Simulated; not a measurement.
# CeHg, PBE0: a self-consistent calculation at fixed positions

Program: an electronic-structure code (development build), plane waves with its own PAW datasets. The cell is a known structure type with other elements put in, at an estimated volume. It was generated, and needn't be a real material.

## Input

Lengths are in Å, energies in eV and positions fractional. Keys for the starting density, mixing and convergence are left out.

```yaml
crystal:
  lattice:
    - [3.756076, 0.0, 0.0]
    - [0.0, 3.756076, 0.0]
    - [0.0, 0.0, 3.756076]
  atoms:
    - { symbol: Ce, position: [0.5, 0.5, 0.5], spin: 1.0 }
    - { symbol: Hg, position: [0.0, 0.0, 0.0] }
kpoints:
  mp_grid: { grid: [3, 3, 3], shift: [0, 0, 0] }
magnetization:
  spin_polarized: true
scf:
  occupations: { method: gaussian, width: 0.1188 }
hamiltonian:
  pseudopotentials: { kind: paw }
  xc: pbe0
basis:
  ecutwfc: 420
```

## Result

The hybrid ran on the mesh above. Its free energy and density were then corrected to a 5×5×5 mesh, by adding the change that a PBE run showed between the two meshes.

- Free energy: -20392.6806 eV per cell, -10196.3403 eV per atom (its zero depends on the PAW datasets)
- Valence electrons: 32
- Spin: collinear
- Total spin moment of the cell: about 1.2 μB

Electrons near each atom are the smooth valence density's integral over a sphere (radii in Å: Ce 1.40, Hg 1.40). The spheres may overlap, only waves up to 11 Å⁻¹ are summed, and the values aren't ionic charges. The spin moments are the program's own, from other spheres that don't overlap.

| Atom | Electrons | Spin moment, μB |
|---|---|---|
| Ce 1 | 9.31 | 1.19 |
| Hg 2 | 18.71 | 0.03 |

Long-wave Fourier components of the smooth valence density, as its integral over the cell times exp(-iG·r), in electrons:

| h k l | d, Å | Re | Im |
|---|---|---|---|
| 0 0 1 | 3.756 | 8.44 | 0.00 |
| 0 1 0 | 3.756 | 8.44 | 0.00 |
| 1 0 0 | 3.756 | 8.43 | 0.00 |
| 0 1 1 | 2.656 | 14.7 | 0.00 |
| 0 1 -1 | 2.656 | 14.7 | 0.00 |
| 1 0 1 | 2.656 | 14.7 | 0.00 |
| 1 0 -1 | 2.656 | 14.7 | 0.00 |
| 1 1 0 | 2.656 | 14.7 | 0.00 |
| 1 -1 0 | 2.656 | 14.7 | 0.00 |
| 1 1 1 | 2.169 | 6.49 | 0.00 |
| 1 1 -1 | 2.169 | 6.54 | 0.00 |
| 1 -1 1 | 2.169 | 6.54 | 0.00 |
| 1 -1 -1 | 2.169 | 6.54 | 0.00 |
| 0 0 2 | 1.878 | 8.10 | 0.00 |

This state isn't known to be the ground state. A hybrid can settle in a wrong state on a partly filled d or f shell, so these values are doubtful.
